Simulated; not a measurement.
# SnSe4Cu2Hg, r2SCAN: a self-consistent calculation at fixed positions

Program: an electronic-structure code (development build), plane waves with its own PAW datasets. The cell is strained, with displaced atoms. It was generated, and needn't be a real material.

## Input

Lengths are in Å, energies in eV and positions fractional. Keys for the starting density, mixing and convergence are left out.

```yaml
crystal:
  lattice:
    - [-0.007875, 5.663842, -0.020529]
    - [5.703378, -0.007875, 0.016036]
    - [2.832045, 2.848091, -5.548481]
  atoms:
    - { symbol: Sn, position: [0.503133, 0.520825, 0.006535] }
    - { symbol: Se, position: [0.392459, 0.407739, 0.718834] }
    - { symbol: Se, position: [0.596489, 0.111375, 0.273778] }
    - { symbol: Se, position: [0.865281, 0.877036, 0.723482] }
    - { symbol: Se, position: [0.126534, 0.594358, 0.291099] }
    - { symbol: Cu, position: [0.756223, 0.251819, 0.488089] }
    - { symbol: Cu, position: [0.258054, 0.759275, 0.499416] }
    - { symbol: Hg, position: [0.977895, 0.011444, 0.015678] }
kpoints:
  mp_grid: { grid: [4, 4, 3], shift: [0.0, 0.0, 0.5] }
magnetization:
  spin_polarized: false
scf:
  occupations: { method: fermi_dirac }
  lower_state_search: "off"
hamiltonian:
  pseudopotentials: { kind: paw }
  xc: r2scan
basis:
  ecutwfc: 500
```

## Result

- Free energy: -55043.1540 eV per cell, -6880.3942 eV per atom (its zero depends on the PAW datasets)
- Energy extrapolated to zero smearing: -55043.1527 eV per cell
- Valence electrons: 136
- k-points at the start of the run: 26
- Spin: not polarised

Electrons near each atom are the smooth valence density's integral over a sphere (radii in Å: Sn 1.40, Se 1.40, Cu 1.40, Hg 1.40). The spheres may overlap, only waves up to 11 Å⁻¹ are summed, and the values aren't ionic charges.

| Atom | Electrons |
|---|---|
| Sn 1 | 12.48 |
| Se 2 | 15.18 |
| Se 3 | 15.37 |
| Se 4 | 15.30 |
| Se 5 | 15.28 |
| Cu 6 | 18.69 |
| Cu 7 | 18.88 |
| Hg 8 | 18.67 |

Long-wave Fourier components of the smooth valence density, as the integral over the cell of the density times exp(-iG·r), in electrons:

| h k l | d, Å | Re | Im |
|---|---|---|---|
| 0 0 1 | 5.546 | -17.0 | -3.32 |
| 0 1 0 | 5.084 | 3.87 | 1.11 |
| 0 1 1 | 5.061 | 2.03 | -2.66 |
| 1 0 1 | 5.059 | 3.32 | 2.93 |
| 1 0 0 | 5.029 | 1.92 | 2.23 |
| 1 -1 0 | 4.024 | -7.64 | 8.12 |
| 1 1 1 | 4.013 | -7.33 | -1.73 |
| 1 -1 1 | 3.271 | 51.9 | 46.9 |
| 1 1 2 | 3.253 | 52.7 | -48.1 |
| 1 1 0 | 3.249 | 49.8 | 41.8 |
| 1 -1 -1 | 3.243 | 52.5 | -41.4 |
| 0 1 -1 | 3.111 | 9.31 | 1.21 |
| 1 0 2 | 3.106 | 7.41 | 1.50 |
| 0 1 2 | 3.095 | 7.30 | -2.92 |

This state isn't known to be the ground state.
